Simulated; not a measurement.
# GdP, r2SCAN: a self-consistent calculation at fixed positions

Program: an electronic-structure code (development build), plane waves with its own PAW datasets. The cell is a known structure type with other elements put in, then strained and with its atoms displaced. It was generated, and needn't be a real material.

## Input

Lengths are in Å, energies in eV and positions fractional. Keys for the starting density, mixing and convergence are left out.

```yaml
crystal:
  lattice:
    - [0.002722, 2.704246, 2.875663]
    - [2.780047, 0.064378, 2.814007]
    - [2.863822, 2.726365, -0.019397]
  atoms:
    - { symbol: Gd, position: [0.005969, 0.068205, 0.959295] }
    - { symbol: P, position: [0.554327, 0.541633, 0.468946] }
kpoints:
  mp_grid: { grid: [6, 6, 6], shift: [0.0, 0.0, 0.0] }
magnetization:
  spin_polarized: false
scf:
  occupations: { method: tetrahedron }
hamiltonian:
  pseudopotentials: { kind: paw }
  xc: r2scan
basis:
  ecutwfc: 500
```

## Result

- Free energy: -10100.2138 eV per cell, -5050.1069 eV per atom (its zero depends on the PAW datasets)
- Valence electrons: 23
- k-points at the start of the run: 112
- Spin: not polarised

Electrons near each atom are the smooth valence density's integral over a sphere (radii in Å: Gd 1.40, P 1.39). The spheres may overlap, only waves up to 11 Å⁻¹ are summed, and the values aren't ionic charges.

| Atom | Electrons |
|---|---|
| Gd 1 | 15.94 |
| P 2 | 4.74 |

Long-wave Fourier components of the smooth valence density, as its integral over the cell times exp(-iG·r), in electrons:

| h k l | d, Å | Re | Im |
|---|---|---|---|
| 0 0 1 | 3.260 | 8.70 | 2.42 |
| 1 1 1 | 3.235 | 8.93 | -1.44 |
| 1 0 0 | 3.224 | 9.12 | 0.33 |
| 0 1 0 | 3.133 | 7.92 | -4.02 |
| 1 1 0 | 2.853 | 10.3 | -5.48 |
| 0 1 1 | 2.819 | 11.4 | -1.80 |
| 1 0 1 | 2.682 | 10.6 | 1.79 |
| 1 0 -1 | 2.035 | 6.75 | -2.11 |
| 1 2 1 | 1.977 | 5.40 | -4.02 |
| 1 1 2 | 1.974 | 6.65 | 0.23 |
| 2 1 1 | 1.970 | 6.38 | -1.73 |
| 0 1 -1 | 1.939 | 5.02 | -4.02 |
| 1 -1 0 | 1.913 | 5.80 | 2.31 |
| 2 1 0 | 1.725 | 4.49 | -2.49 |

This state isn't known to be the ground state.
